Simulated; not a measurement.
# Ni2HoSi2, PBE +U: a self-consistent calculation at fixed positions

Program: an electronic-structure code (development build), plane waves with its own PAW datasets. The cell matches entry 1537823 of the Crystallography Open Database, at 1.019 times its volume per atom.

## Input

Lengths are in Å, energies in eV and positions fractional. Keys for the starting density, mixing and convergence are left out.

```yaml
crystal:
  lattice:
    - [-1.98122522, 1.98122522, 4.79307584]
    - [1.98122522, -1.98122522, 4.79307584]
    - [1.98122522, 1.98122522, -4.79307584]
  atoms:
    - { symbol: Ni, position: [0.75, 0.25, 0.5], spin: 2.0 }
    - { symbol: Ni, position: [0.25, 0.75, 0.5], spin: 2.0 }
    - { symbol: Ho, position: [0.0, 0.0, 0.0], spin: 4.0 }
    - { symbol: Si, position: [0.39, 0.39, 0.0] }
    - { symbol: Si, position: [0.61, 0.61, 0.0] }
kpoints:
  mp_grid: { grid: [5, 5, 6], shift: [0.0, 0.0, 0.0] }
magnetization:
  spin_polarized: true
scf:
  occupations: { method: fermi_dirac }
hamiltonian:
  pseudopotentials: { kind: paw }
  xc: pbe
  hubbard:
    projectors: all-electron-ortho-atomic
    sites:
      - { species: Ho, l: f, u_eff: 2.93 }
      - { species: Ni, l: d, u_eff: 2.05 }
basis:
  ecutwfc: 420
```

## Result

- Free energy: -24271.5531 eV per cell, -4854.3106 eV per atom (its zero depends on the PAW datasets)
- Energy extrapolated to zero smearing: -24271.4999 eV per cell
- Valence electrons: 65
- k-points at the start of the run: 48
- Spin: collinear
- Total spin moment of the cell: about 4.0 μB

Electrons near each atom are the smooth valence density's integral over a sphere (radii in Å: Ni 1.38, Ho 1.40, Si 1.40). The spheres may overlap, only waves up to 11 Å⁻¹ are summed, and the values aren't ionic charges. The spin moments are the program's own, from other spheres that don't overlap.

| Atom | Electrons | Spin moment, μB |
|---|---|---|
| Ni 1 | 17.84 | 0.03 |
| Ni 2 | 17.84 | 0.03 |
| Ho 3 | 18.87 | 3.95 |
| Si 4 | 3.84 | 0.00 |
| Si 5 | 3.84 | 0.00 |

Long-wave Fourier components of the smooth valence density, as its integral over the cell times exp(-iG·r), in electrons:

| h k l | d, Å | Re | Im |
|---|---|---|---|
| 1 1 -1 | 4.793 | -14.0 | 0.00 |
| 0 1 0 | 3.662 | 12.5 | 0.00 |
| 0 1 -1 | 3.662 | 12.5 | 0.00 |
| 1 0 0 | 3.662 | 12.5 | 0.00 |
| 1 0 -1 | 3.662 | 12.5 | 0.00 |
| 0 0 1 | 2.802 | -11.9 | 0.00 |
| 1 -1 0 | 2.802 | -11.9 | 0.00 |
| 1 2 -2 | 2.487 | 12.0 | 0.00 |
| 1 2 -1 | 2.487 | 12.0 | 0.00 |
| 2 1 -2 | 2.487 | 12.0 | 0.00 |
| 2 1 -1 | 2.487 | 12.0 | 0.00 |
| 0 2 -1 | 2.419 | 35.6 | 0.00 |
| 1 1 0 | 2.419 | 35.6 | 0.00 |
| 1 1 -2 | 2.419 | 35.6 | 0.00 |

This state isn't known to be the ground state. An open f shell has many self-consistent states, and a run often ends in a higher one.
